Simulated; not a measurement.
# H8Li2B2, a composed functional: a self-consistent calculation at fixed positions

Program: an electronic-structure code (development build), plane waves with its own PAW datasets. The cell is a slab in vacuum. It was generated, and needn't be a real material.

## Input

Lengths are in Å, energies in eV and positions fractional. Keys for the starting density, mixing and convergence are left out.

```yaml
crystal:
  lattice:
    - [7.442855, 0.0, 0.0]
    - [2.021442, 4.981217, 0.0]
    - [0.0, 0.0, 12.966925]
  atoms:
    - { symbol: H, position: [0.832741, 0.52385, 0.104053] }
    - { symbol: H, position: [0.282355, 0.848257, 0.012316] }
    - { symbol: Li, position: [0.060945, 0.192886, 0.080779] }
    - { symbol: Li, position: [0.61342, 0.400049, 0.177327] }
    - { symbol: B, position: [0.773464, 0.588926, 0.027373] }
    - { symbol: B, position: [0.3317, 0.270915, 0.123299] }
    - { symbol: H, position: [0.031724, 0.850697, 0.151634] }
    - { symbol: H, position: [0.184644, 0.420501, 0.115535] }
    - { symbol: H, position: [0.610409, 0.563115, 0.020231] }
    - { symbol: H, position: [0.431634, 0.324433, 0.058174] }
    - { symbol: H, position: [0.786632, 0.817661, 0.023376] }
    - { symbol: H, position: [0.336856, 0.042008, 0.118485] }
kpoints:
  mp_grid: { grid: [3, 4, 1], shift: [0.0, 0.5, 0.0] }
magnetization:
  spin_polarized: false
scf:
  occupations: { method: fermi_dirac }
  lower_state_search: "off"
hamiltonian:
  pseudopotentials: { kind: paw }
  xc: { exchange: r2scan, correlation: pbe }
basis:
  ecutwfc: 500
```

## Result

- Free energy: -845.0956 eV per cell, -70.4246 eV per atom (its zero depends on the PAW datasets)
- Energy extrapolated to zero smearing: -845.0628 eV per cell
- Valence electrons: 20
- k-points at the start of the run: 6
- Spin: not polarised

Electrons near each atom are the smooth valence density's integral over a sphere (radii in Å: H 0.66, Li 1.40, B 1.15). The spheres may overlap, only waves up to 11 Å⁻¹ are summed, and the values aren't ionic charges.

| Atom | Electrons |
|---|---|
| H 1 | 0.90 |
| H 2 | 0.50 |
| Li 3 | 2.69 |
| Li 4 | 2.25 |
| B 5 | 3.13 |
| B 6 | 3.30 |
| H 7 | 0.53 |
| H 8 | 0.90 |
| H 9 | 0.73 |
| H 10 | 0.76 |
| H 11 | 0.72 |
| H 12 | 0.76 |

Long-wave Fourier components of the smooth valence density, as its integral over the cell times exp(-iG·r), in electrons:

| h k l | d, Å | Re | Im |
|---|---|---|---|
| 0 0 1 | 12.967 | 15.4 | -9.77 |
| 1 0 0 | 6.897 | -0.48 | -0.24 |
| 0 0 2 | 6.484 | 5.85 | -12.5 |
| 1 0 1 | 6.089 | -1.08 | 0.49 |
| 1 0 -1 | 6.089 | 1.02 | -0.33 |
| 1 1 0 | 5.036 | -1.96 | -2.76 |
| 0 1 0 | 4.981 | -3.25 | -2.91 |
| 1 0 2 | 4.724 | -1.04 | 0.86 |
| 1 0 -2 | 4.724 | 2.41 | 1.09 |
| 1 1 1 | 4.694 | -2.54 | -2.64 |
| 1 1 -1 | 4.694 | -2.08 | -3.14 |
| 0 1 1 | 4.650 | -5.66 | 0.12 |
| 0 1 -1 | 4.650 | 0.75 | -3.08 |
| 0 0 3 | 4.322 | -1.19 | -8.46 |

This state isn't known to be the ground state.
